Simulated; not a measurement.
# I2O8Rb2, a composed functional: a self-consistent calculation at fixed positions

Program: an electronic-structure code (development build), plane waves with its own PAW datasets. The cell is a known structure type with other elements put in, at an estimated volume, with no exact symmetry. It was generated, and needn't be a real material.

## Input

Lengths are in Å, energies in eV and positions fractional. Keys for the starting density, mixing and convergence are left out.

```yaml
crystal:
  lattice:
    - [0.07892457, 6.1114574, -0.01447109]
    - [5.80461716, 0.07892457, -0.12407958]
    - [3.07845002, 3.11113123, -6.8008696]
  atoms:
    - { symbol: I, position: [0.882047, 0.615767, 0.751034] }
    - { symbol: I, position: [0.135156, 0.377243, 0.251212] }
    - { symbol: O, position: [0.253221, 0.189326, 0.401092] }
    - { symbol: O, position: [0.675154, 0.325175, 0.899] }
    - { symbol: O, position: [0.837221, 0.428376, 0.395985] }
    - { symbol: O, position: [0.930129, 0.768454, 0.905333] }
    - { symbol: O, position: [0.735056, 0.82554, 0.594732] }
    - { symbol: O, position: [0.311198, 0.666893, 0.095759] }
    - { symbol: O, position: [0.170945, 0.583242, 0.59674] }
    - { symbol: O, position: [0.08426, 0.237887, 0.095867] }
    - { symbol: Rb, position: [0.374309, 0.111967, 0.756787] }
    - { symbol: Rb, position: [0.632142, 0.886556, 0.251619] }
kpoints:
  mp_grid: { grid: [3, 4, 3], shift: [0.0, 0.0, 0.0] }
magnetization:
  spin_polarized: false
scf:
  occupations: { method: fermi_dirac, width: 0.1367 }
  lower_state_search: "off"
hamiltonian:
  pseudopotentials: { kind: paw }
  xc: { exchange: r2scan, correlation: pbe }
basis:
  ecutwfc: 500
```

## Result

- Free energy: -26146.4813 eV per cell, -2178.8734 eV per atom (its zero depends on the PAW datasets)
- Energy extrapolated to zero smearing: -26146.4812 eV per cell
- Valence electrons: 100
- k-points at the start of the run: 19
- Spin: not polarised

Electrons near each atom are the smooth valence density's integral over a sphere (radii in Å: I 1.40, O 0.95, Rb 1.40). The spheres may overlap, only waves up to 11 Å⁻¹ are summed, and the values aren't ionic charges.

| Atom | Electrons |
|---|---|
| I 1 | 16.24 |
| I 2 | 17.03 |
| O 3 | 5.91 |
| O 4 | 5.74 |
| O 5 | 5.70 |
| O 6 | 5.61 |
| O 7 | 5.65 |
| O 8 | 5.86 |
| O 9 | 5.74 |
| O 10 | 5.67 |
| Rb 11 | 7.47 |
| Rb 12 | 7.47 |

Long-wave Fourier components of the smooth valence density, as the integral over the cell of the density times exp(-iG·r), in electrons:

| h k l | d, Å | Re | Im |
|---|---|---|---|
| 0 0 1 | 6.727 | 0.39 | -0.23 |
| 1 0 1 | 5.571 | -18.9 | -0.52 |
| 1 0 0 | 5.555 | 20.1 | -1.61 |
| 0 1 1 | 5.408 | -18.3 | 0.00 |
| 0 1 0 | 5.247 | -19.0 | -0.38 |
| 1 1 1 | 4.263 | 2.24 | 1.55 |
| 1 -1 0 | 4.152 | -1.45 | 0.50 |
| 1 1 2 | 3.656 | 36.1 | -0.80 |
| 1 0 2 | 3.622 | -16.7 | 0.26 |
| 0 1 2 | 3.621 | 18.1 | 0.92 |
| 1 0 -1 | 3.609 | 17.0 | -0.56 |
| 1 -1 -1 | 3.577 | -36.4 | 1.08 |
| 1 1 0 | 3.548 | -35.4 | 1.84 |
| 1 -1 1 | 3.491 | 34.2 | -3.29 |

This state isn't known to be the ground state.
